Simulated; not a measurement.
# Cu4Zn4, HSE06: a self-consistent calculation at fixed positions

Program: an electronic-structure code (development build), plane waves with its own PAW datasets. The cell is strained, with displaced atoms. It was generated, and needn't be a real material.

## Input

Lengths are in Å, energies in eV and positions fractional. Keys for the starting density, mixing and convergence are left out.

```yaml
crystal:
  lattice:
    - [2.970493, 2.979532, -2.974751]
    - [-2.966042, 2.969024, 2.968693]
    - [2.893408, -0.000803, 2.896862]
  atoms:
    - { symbol: Cu, position: [0.989733, 0.022653, 0.998972] }
    - { symbol: Cu, position: [0.496297, 0.50761, 0.980104] }
    - { symbol: Cu, position: [0.752826, 0.259076, 0.540405] }
    - { symbol: Cu, position: [0.242267, 0.750946, 0.512803] }
    - { symbol: Zn, position: [0.249642, 0.26386, 0.493377] }
    - { symbol: Zn, position: [0.735462, 0.74328, 0.514227] }
    - { symbol: Zn, position: [0.509594, 0.001874, 0.029881] }
    - { symbol: Zn, position: [0.976281, 0.485056, 0.004803] }
kpoints:
  mp_grid: { grid: [2, 2, 3], shift: [0, 0, 0] }
magnetization:
  spin_polarized: false
scf:
  occupations: { method: cold, width: 0.0392 }
hamiltonian:
  pseudopotentials: { kind: paw }
  xc: hse06
basis:
  ecutwfc: 420
```

## Result

The hybrid ran on the mesh above. Its free energy and density were then corrected to a 4×4×5 mesh, by adding the change that a PBE run showed between the two meshes.

- Free energy: -39773.2788 eV per cell, -4971.6599 eV per atom (its zero depends on the PAW datasets)
- Valence electrons: 124
- k-points at the start of the run: 8
- Spin: not polarised

Electrons near each atom are the smooth valence density's integral over a sphere (radii in Å: Cu 1.40, Zn 1.40). The spheres may overlap, only waves up to 11 Å⁻¹ are summed, and the values aren't ionic charges.

| Atom | Electrons |
|---|---|
| Cu 1 | 18.79 |
| Cu 2 | 18.84 |
| Cu 3 | 18.88 |
| Cu 4 | 18.80 |
| Zn 5 | 11.58 |
| Zn 6 | 11.60 |
| Zn 7 | 11.56 |
| Zn 8 | 11.60 |

Long-wave Fourier components of the smooth valence density, as its integral over the cell times exp(-iG·r), in electrons:

| h k l | d, Å | Re | Im |
|---|---|---|---|
| 1 0 0 | 4.860 | 0.09 | 2.83 |
| 0 1 0 | 4.849 | -2.31 | -2.63 |
| 1 -1 0 | 4.200 | -0.38 | 4.32 |
| 0 0 1 | 4.094 | 0.32 | 5.94 |
| 1 0 -1 | 3.133 | 3.47 | 3.26 |
| 1 0 1 | 3.130 | -3.57 | 2.55 |
| 0 1 1 | 3.129 | 3.03 | -6.13 |
| 0 1 -1 | 3.128 | 0.43 | 0.56 |
| 1 1 0 | 2.974 | 24.9 | -3.82 |
| 1 -1 -1 | 2.934 | 23.6 | 4.82 |
| 1 -1 1 | 2.930 | 23.8 | 3.44 |
| 2 -1 0 | 2.536 | -1.79 | -0.15 |
| 1 -2 0 | 2.531 | -1.53 | 2.91 |
| 2 0 0 | 2.430 | -0.32 | 1.40 |

This state isn't known to be the ground state.
